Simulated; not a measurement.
# Ge2Al2Sr3, PBEsol: a self-consistent calculation at fixed positions

Program: an electronic-structure code (development build), plane waves with its own PAW datasets. The cell is a known structure type with other elements put in, at an estimated volume. It was generated, and needn't be a real material.

## Input

Lengths are in Å, energies in eV and positions fractional. Keys for the starting density, mixing and convergence are left out.

```yaml
crystal:
  lattice:
    - [0.0, 0.0, 4.811528]
    - [4.345362, 0.0, 0.0]
    - [2.172681, 9.632301, -2.405764]
  atoms:
    - { symbol: Ge, position: [0.3584, 0.6416, 0.7168] }
    - { symbol: Ge, position: [0.6416, 0.3584, 0.2832] }
    - { symbol: Al, position: [0.4351, 0.0649, 0.8702] }
    - { symbol: Al, position: [0.5649, 0.9351, 0.1298] }
    - { symbol: Sr, position: [0.0, 0.5, 0.0] }
    - { symbol: Sr, position: [0.1832, 0.8168, 0.3664] }
    - { symbol: Sr, position: [0.8168, 0.1832, 0.6336] }
kpoints:
  mp_grid: { grid: [4, 4, 2], shift: [0.5, 0.5, 0.0] }
magnetization:
  spin_polarized: false
scf:
  occupations: { method: fermi_dirac }
  lower_state_search: "off"
hamiltonian:
  pseudopotentials: { kind: paw }
  xc: pbesol
basis:
  ecutwfc: 420
```

## Result

- Free energy: -20036.4110 eV per cell, -2862.3444 eV per atom (its zero depends on the PAW datasets)
- Energy extrapolated to zero smearing: -20036.3752 eV per cell
- Valence electrons: 64
- k-points at the start of the run: 16
- Spin: not polarised

Electrons near each atom are the smooth valence density's integral over a sphere (radii in Å: Ge 1.40, Al 1.40, Sr 1.40). The spheres may overlap, only waves up to 11 Å⁻¹ are summed, and the values aren't ionic charges.

| Atom | Electrons |
|---|---|
| Ge 1 | 12.90 |
| Ge 2 | 12.90 |
| Al 3 | 2.10 |
| Al 4 | 2.10 |
| Sr 5 | 8.04 |
| Sr 6 | 8.01 |
| Sr 7 | 8.01 |

Long-wave Fourier components of the smooth valence density, as its integral over the cell times exp(-iG·r), in electrons:

| h k l | d, Å | Re | Im |
|---|---|---|---|
| 0 0 1 | 9.632 | -4.99 | 0.00 |
| 0 0 2 | 4.816 | -16.7 | 0.00 |
| 1 0 0 | 4.668 | -5.27 | 0.00 |
| 1 0 -1 | 4.668 | -5.27 | 0.00 |
| 0 1 0 | 4.239 | -13.1 | 0.00 |
| 0 1 1 | 4.239 | -13.1 | 0.00 |
| 1 0 1 | 3.851 | 13.5 | 0.00 |
| 1 0 -2 | 3.851 | 13.5 | 0.00 |
| 0 1 2 | 3.599 | 3.69 | 0.00 |
| 0 1 -1 | 3.599 | 3.68 | 0.00 |
| 1 1 0 | 3.225 | 23.9 | 0.00 |
| 1 -1 -1 | 3.225 | 23.9 | 0.00 |
| 0 0 3 | 3.211 | 24.1 | 0.00 |
| 1 1 1 | 3.058 | -15.9 | 0.00 |

This state isn't known to be the ground state.
